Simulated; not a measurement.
# K6P2, a composed functional: a self-consistent calculation at fixed positions

Program: an electronic-structure code (development build), plane waves with its own PAW datasets. The cell is a known structure type with other elements put in, at an estimated volume. It was generated, and needn't be a real material.

## Input

Lengths are in Å, energies in eV and positions fractional. Keys for the starting density, mixing and convergence are left out.

```yaml
crystal:
  lattice:
    - [5.72794, 0.0, 0.0]
    - [-2.86397, 4.960548, 0.0]
    - [0.0, 0.0, 10.235953]
  atoms:
    - { symbol: K, position: [0.0, 0.0, 0.25] }
    - { symbol: K, position: [0.0, 0.0, 0.75] }
    - { symbol: K, position: [0.3333, 0.6667, 0.5839] }
    - { symbol: K, position: [0.6666, 0.3333, 0.0839] }
    - { symbol: K, position: [0.3333, 0.6667, 0.9161] }
    - { symbol: K, position: [0.6667, 0.3334, 0.4161] }
    - { symbol: P, position: [0.3333, 0.6667, 0.25] }
    - { symbol: P, position: [0.6666, 0.3333, 0.75] }
kpoints:
  mp_grid: { grid: [2, 2, 1], shift: [0, 0, 0] }
magnetization:
  spin_polarized: false
scf:
  occupations: { method: fermi_dirac }
hamiltonian:
  pseudopotentials: { kind: paw }
  xc:
    exchange: pbe
    correlation: pbe
    exx: { coeff: 0.246, omega: 0.207 }
basis:
  ecutwfc: 420
```

## Result

The hybrid ran on the mesh above. Its free energy and density were then corrected to a 4×4×2 mesh, by adding the change that a PBE run showed between the two meshes.

- Free energy: -10746.0237 eV per cell, -1343.2530 eV per atom (its zero depends on the PAW datasets)
- Valence electrons: 64
- k-points at the start of the run: 4
- Spin: not polarised

Electrons near each atom are the smooth valence density's integral over a sphere (radii in Å: K 1.40, P 1.39). The spheres may overlap, only waves up to 11 Å⁻¹ are summed, and the values aren't ionic charges.

| Atom | Electrons |
|---|---|
| K 1 | 7.86 |
| K 2 | 7.86 |
| K 3 | 7.83 |
| K 4 | 7.83 |
| K 5 | 7.83 |
| K 6 | 7.83 |
| P 7 | 4.20 |
| P 8 | 4.20 |

Long-wave Fourier components of the smooth valence density, as its integral over the cell times exp(-iG·r), in electrons:

| h k l | d, Å | Re | Im |
|---|---|---|---|
| 0 0 2 | 5.118 | -8.43 | 0.00 |
| 0 1 0 | 4.960 | -4.02 | 0.00 |
| 1 0 0 | 4.960 | -4.03 | 0.00 |
| 1 -1 0 | 4.960 | -4.03 | -0.01 |
| 0 1 1 | 4.464 | -5.38 | 0.00 |
| 0 1 -1 | 4.464 | 5.38 | 0.00 |
| 1 0 1 | 4.464 | 5.38 | 0.00 |
| 1 0 -1 | 4.464 | -5.38 | 0.00 |
| 1 -1 1 | 4.464 | -5.38 | 0.00 |
| 1 -1 -1 | 4.464 | 5.38 | 0.00 |
| 0 1 2 | 3.562 | -14.9 | 0.00 |
| 0 1 -2 | 3.562 | -14.9 | 0.00 |
| 1 0 2 | 3.562 | -14.9 | 0.00 |
| 1 0 -2 | 3.562 | -14.9 | 0.00 |

This state isn't known to be the ground state.
